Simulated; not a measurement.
# Pt3Pu, PBE0: a self-consistent calculation at fixed positions

Program: an electronic-structure code (development build), plane waves with its own PAW datasets. The cell matches entry 1523570 of the Crystallography Open Database, at 1.039 times its volume per atom.

## Input

Lengths are in Å, energies in eV and positions fractional. Keys for the starting density, mixing and convergence are left out.

```yaml
crystal:
  lattice:
    - [4.15775002, 0.0, 0.0]
    - [0.0, 4.15775002, 0.0]
    - [0.0, 0.0, 4.15775002]
  atoms:
    - { symbol: Pt, position: [0.0, 0.5, 0.5] }
    - { symbol: Pt, position: [0.5, 0.0, 0.5] }
    - { symbol: Pt, position: [0.5, 0.5, 0.0] }
    - { symbol: Pu, position: [0.0, 0.0, 0.0], spin: 5.0 }
kpoints:
  mp_grid: { grid: [3, 3, 3], shift: [0, 0, 0] }
magnetization:
  spin_polarized: true
scf:
  occupations: { method: fermi_dirac }
hamiltonian:
  pseudopotentials: { kind: paw }
  xc: pbe0
basis:
  ecutwfc: 420
```

## Result

The hybrid ran on the mesh above. Its free energy and density were then corrected to a 4×4×4 mesh, by adding the change that a PBE run showed between the two meshes.

- Free energy: -52637.0866 eV per cell, -13159.2717 eV per atom (its zero depends on the PAW datasets)
- Valence electrons: 70
- Spin: collinear
- Total spin moment of the cell: about 4.4 μB

Electrons near each atom are the smooth valence density's integral over a sphere (radii in Å: Pt 1.40, Pu 1.40). The spheres may overlap, only waves up to 11 Å⁻¹ are summed, and the values aren't ionic charges. The spin moments are the program's own, from other spheres that don't overlap.

| Atom | Electrons | Spin moment, μB |
|---|---|---|
| Pt 1 | 17.03 | -0.12 |
| Pt 2 | 17.03 | -0.12 |
| Pt 3 | 17.03 | -0.12 |
| Pu 4 | 13.36 | 4.73 |

Long-wave Fourier components of the smooth valence density, as the integral over the cell of the density times exp(-iG·r), in electrons:

| h k l | d, Å | Re | Im |
|---|---|---|---|
| 0 0 1 | 4.158 | -3.35 | 0.00 |
| 0 1 0 | 4.158 | -3.35 | 0.00 |
| 1 0 0 | 4.158 | -3.35 | 0.00 |
| 0 1 1 | 2.940 | -3.44 | 0.00 |
| 0 1 -1 | 2.940 | -3.44 | 0.00 |
| 1 0 1 | 2.940 | -3.44 | 0.00 |
| 1 0 -1 | 2.940 | -3.44 | 0.00 |
| 1 1 0 | 2.940 | -3.44 | 0.00 |
| 1 -1 0 | 2.940 | -3.44 | 0.00 |
| 1 1 1 | 2.401 | 30.5 | 0.00 |
| 1 1 -1 | 2.401 | 30.6 | 0.00 |
| 1 -1 1 | 2.401 | 30.6 | 0.00 |
| 1 -1 -1 | 2.401 | 30.6 | 0.00 |
| 0 0 2 | 2.079 | 24.3 | 0.00 |

This state isn't known to be the ground state. The atoms' spin moments are those before the correction to the finer mesh. An open f shell has many self-consistent states, and a run often ends in a higher one.
